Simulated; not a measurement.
# NaRhRb2Cu6, a composed functional: a self-consistent calculation at fixed positions

Program: an electronic-structure code (development build), plane waves with its own PAW datasets. The cell is a known structure type with other elements put in, at an estimated volume. It was generated, and needn't be a real material.

## Input

Lengths are in Å, energies in eV and positions fractional. Keys for the starting density, mixing and convergence are left out.

```yaml
crystal:
  lattice:
    - [0.0, 4.417598, 4.417598]
    - [4.417598, 0.0, 4.417598]
    - [4.417598, 4.417598, 0.0]
  atoms:
    - { symbol: Na, position: [0.5, 0.5, 0.5] }
    - { symbol: Rh, position: [0.0, 0.0, 0.0] }
    - { symbol: Rb, position: [0.25, 0.25, 0.25] }
    - { symbol: Rb, position: [0.75, 0.75, 0.75] }
    - { symbol: Cu, position: [0.766, 0.234, 0.234] }
    - { symbol: Cu, position: [0.234, 0.766, 0.234] }
    - { symbol: Cu, position: [0.234, 0.766, 0.766] }
    - { symbol: Cu, position: [0.766, 0.234, 0.766] }
    - { symbol: Cu, position: [0.234, 0.234, 0.766] }
    - { symbol: Cu, position: [0.766, 0.766, 0.234] }
kpoints:
  mp_grid: { grid: [4, 4, 4], shift: [0.0, 0.0, 0.0] }
magnetization:
  spin_polarized: false
scf:
  occupations: { method: fermi_dirac }
  lower_state_search: "off"
hamiltonian:
  pseudopotentials: { kind: paw }
  xc: { exchange: pbe, correlation: pbe }
basis:
  ecutwfc: 420
```

## Result

- Free energy: -54160.8161 eV per cell, -5416.0816 eV per atom (its zero depends on the PAW datasets)
- Energy extrapolated to zero smearing: -54160.6888 eV per cell
- Valence electrons: 158
- k-points at the start of the run: 8
- Spin: not polarised

Electrons near each atom are the smooth valence density's integral over a sphere (radii in Å: Na 1.40, Rh 1.40, Rb 1.40, Cu 1.40). The spheres may overlap, only waves up to 11 Å⁻¹ are summed, and the values aren't ionic charges.

| Atom | Electrons |
|---|---|
| Na 1 | 8.97 |
| Rh 2 | 18.00 |
| Rb 3 | 7.71 |
| Rb 4 | 7.71 |
| Cu 5 | 18.89 |
| Cu 6 | 18.89 |
| Cu 7 | 18.89 |
| Cu 8 | 18.89 |
| Cu 9 | 18.89 |
| Cu 10 | 18.89 |

Long-wave Fourier components of the smooth valence density, as its integral over the cell times exp(-iG·r), in electrons:

| h k l | d, Å | Re | Im |
|---|---|---|---|
| 0 0 1 | 5.101 | 16.9 | 0.00 |
| 0 1 0 | 5.101 | 16.9 | 0.00 |
| 1 0 0 | 5.101 | 16.9 | 0.00 |
| 1 1 1 | 5.101 | 16.9 | 0.00 |
| 0 1 1 | 4.418 | 43.0 | 0.00 |
| 1 0 1 | 4.418 | 43.0 | 0.00 |
| 1 1 0 | 4.418 | 43.0 | 0.00 |
| 0 1 -1 | 3.124 | -1.94 | 0.00 |
| 1 0 -1 | 3.124 | -1.94 | 0.00 |
| 1 1 2 | 3.124 | -1.94 | 0.00 |
| 1 2 1 | 3.124 | -1.94 | 0.00 |
| 1 -1 0 | 3.124 | -1.94 | 0.00 |
| 2 1 1 | 3.124 | -1.94 | 0.00 |
| 0 1 2 | 2.664 | 0.64 | 0.00 |

This state isn't known to be the ground state.
